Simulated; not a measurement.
# Cu2H2Sr, HSE06: a self-consistent calculation at fixed positions

Program: an electronic-structure code (development build), plane waves with its own PAW datasets. The cell is a known structure type with other elements put in, at an estimated volume. It was generated, and needn't be a real material.

## Input

Lengths are in Å, energies in eV and positions fractional. Keys for the starting density, mixing and convergence are left out.

```yaml
crystal:
  lattice:
    - [2.080246, 3.60309, 0.0]
    - [-2.080246, 3.60309, 0.0]
    - [0.0, 0.0, 4.450094]
  atoms:
    - { symbol: Cu, position: [0.3333, 0.3334, 0.4656], spin: 1.0 }
    - { symbol: Cu, position: [0.6667, 0.6666, 0.5344], spin: 1.0 }
    - { symbol: H, position: [0.3333, 0.3334, 0.1067], spin: 0.0 }
    - { symbol: H, position: [0.6667, 0.6666, 0.8933], spin: 0.0 }
    - { symbol: Sr, position: [0.0, 0.0, 0.0], spin: 0.0 }
kpoints:
  mp_grid: { grid: [5, 5, 4], shift: [0, 0, 0] }
magnetization:
  spin_polarized: true
scf:
  occupations: { method: fermi_dirac, width: 0.025 }
hamiltonian:
  pseudopotentials: { kind: paw }
  xc: hse06
basis:
  ecutwfc: 420
```

## Result

- Free energy: -16826.8034 eV per cell, -3365.3607 eV per atom (its zero depends on the PAW datasets)
- Energy extrapolated to zero smearing: -16826.8007 eV per cell
- Valence electrons: 50
- k-points at the start of the run: 33
- Spin: collinear, with every site's spin moment under 0.01 μB

Electrons near each atom are the smooth valence density's integral over a sphere (radii in Å: Cu 1.40, H 0.66, Sr 1.40). The spheres may overlap, only waves up to 11 Å⁻¹ are summed, and the values aren't ionic charges.

| Atom | Electrons |
|---|---|
| Cu 1 | 18.75 |
| Cu 2 | 18.75 |
| H 3 | 0.68 |
| H 4 | 0.68 |
| Sr 5 | 8.07 |

Long-wave Fourier components of the smooth valence density, as its integral over the cell times exp(-iG·r), in electrons:

| h k l | d, Å | Re | Im |
|---|---|---|---|
| 0 0 1 | 4.450 | -24.5 | 0.00 |
| 0 1 0 | 3.603 | -10.9 | 0.00 |
| 1 1 0 | 3.603 | -10.9 | 0.00 |
| 1 0 0 | 3.603 | -10.9 | 0.00 |
| 0 1 1 | 2.800 | 11.5 | 0.00 |
| 0 1 -1 | 2.800 | 23.5 | 0.00 |
| 1 1 1 | 2.800 | 23.5 | 0.00 |
| 1 1 -1 | 2.800 | 11.5 | 0.00 |
| 1 0 1 | 2.800 | 11.5 | 0.00 |
| 1 0 -1 | 2.800 | 23.5 | 0.00 |
| 0 0 2 | 2.225 | 25.6 | 0.00 |
| 1 2 0 | 2.080 | 27.1 | 0.00 |
| 1 -1 0 | 2.080 | 27.1 | 0.00 |
| 2 1 0 | 2.080 | 27.1 | 0.00 |

This state isn't known to be the ground state.
